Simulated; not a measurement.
# Ca8Gd4, PBE +U: a self-consistent calculation at fixed positions

Program: an electronic-structure code (development build), plane waves with its own PAW datasets. The cell is a known structure type with other elements put in, at an estimated volume. It was generated, and needn't be a real material.

## Input

Lengths are in Å, energies in eV and positions fractional. Keys for the starting density, mixing and convergence are left out.

```yaml
crystal:
  lattice:
    - [4.44615674, 4.44615674, 8.89231348]
    - [-4.44615674, 4.44615674, 0.0]
    - [4.44615674, 4.44615674, 0.0]
  atoms:
    - { symbol: Ca, position: [0.125, 0.5, 0.625] }
    - { symbol: Ca, position: [0.625, 0.0, 0.625] }
    - { symbol: Ca, position: [0.375, 0.75, 0.625] }
    - { symbol: Ca, position: [0.875, 0.25, 0.625] }
    - { symbol: Ca, position: [0.125, 0.5, 0.125] }
    - { symbol: Ca, position: [0.625, 0.0, 0.125] }
    - { symbol: Ca, position: [0.375, 0.25, 0.625] }
    - { symbol: Ca, position: [0.875, 0.75, 0.625] }
    - { symbol: Gd, position: [0.0, 0.0, 0.0] }
    - { symbol: Gd, position: [0.5, 0.5, 0.0] }
    - { symbol: Gd, position: [0.25, 0.0, 0.25] }
    - { symbol: Gd, position: [0.75, 0.5, 0.25] }
kpoints:
  mp_grid: { grid: [2, 3, 4], shift: [0.0, 0.5, 0.0] }
magnetization:
  spin_polarized: true
scf:
  occupations: { method: fermi_dirac }
hamiltonian:
  pseudopotentials: { kind: paw }
  xc: pbe
  hubbard:
    projectors: all-electron-ortho-atomic
    sites: [{ species: Gd, l: f, u: 5.0, j: 0.86 }]
basis:
  ecutwfc: 420
```

## Result

- Free energy: -51857.0087 eV per cell, -4321.4174 eV per atom (its zero depends on the PAW datasets)
- Energy extrapolated to zero smearing: -51856.7175 eV per cell
- Valence electrons: 152
- k-points at the start of the run: 10
- Spin: collinear
- Total spin moment of the cell: about 34.8 μB

Electrons near each atom are the smooth valence density's integral over a sphere (radii in Å: Ca 1.40, Gd 1.40). The spheres may overlap, only waves up to 11 Å⁻¹ are summed, and the values aren't ionic charges. The spin moments are the program's own, from other spheres that don't overlap.

| Atom | Electrons | Spin moment, μB |
|---|---|---|
| Ca 1 | 8.63 | 0.08 |
| Ca 2 | 8.63 | 0.08 |
| Ca 3 | 8.63 | 0.08 |
| Ca 4 | 8.63 | 0.08 |
| Ca 5 | 8.63 | 0.08 |
| Ca 6 | 8.63 | 0.08 |
| Ca 7 | 8.63 | 0.08 |
| Ca 8 | 8.63 | 0.08 |
| Gd 9 | 15.68 | 7.75 |
| Gd 10 | 15.68 | 7.75 |
| Gd 11 | 15.68 | 7.75 |
| Gd 12 | 15.68 | 7.75 |

Long-wave Fourier components of the smooth valence density, as its integral over the cell times exp(-iG·r), in electrons:

| h k l | d, Å | Re | Im |
|---|---|---|---|
| 0 0 1 | 5.134 | 6.74 | -6.74 |
| 1 1 0 | 5.134 | 6.74 | -6.74 |
| 1 -1 0 | 5.134 | 6.74 | -6.74 |
| 2 0 1 | 5.134 | 6.74 | 6.74 |
| 0 2 0 | 3.144 | 43.0 | 0.00 |
| 1 1 -1 | 3.144 | 43.0 | 0.00 |
| 1 -1 -1 | 3.144 | 43.0 | 0.00 |
| 2 0 2 | 3.144 | 43.0 | 0.00 |
| 3 1 1 | 3.144 | 43.0 | 0.00 |
| 3 -1 1 | 3.144 | 43.0 | 0.00 |
| 0 2 1 | 2.681 | 32.9 | -32.9 |
| 0 2 -1 | 2.681 | 32.9 | 32.9 |
| 1 1 2 | 2.681 | 32.9 | 32.9 |
| 1 -1 2 | 2.681 | 32.9 | 32.9 |

This state isn't known to be the ground state.
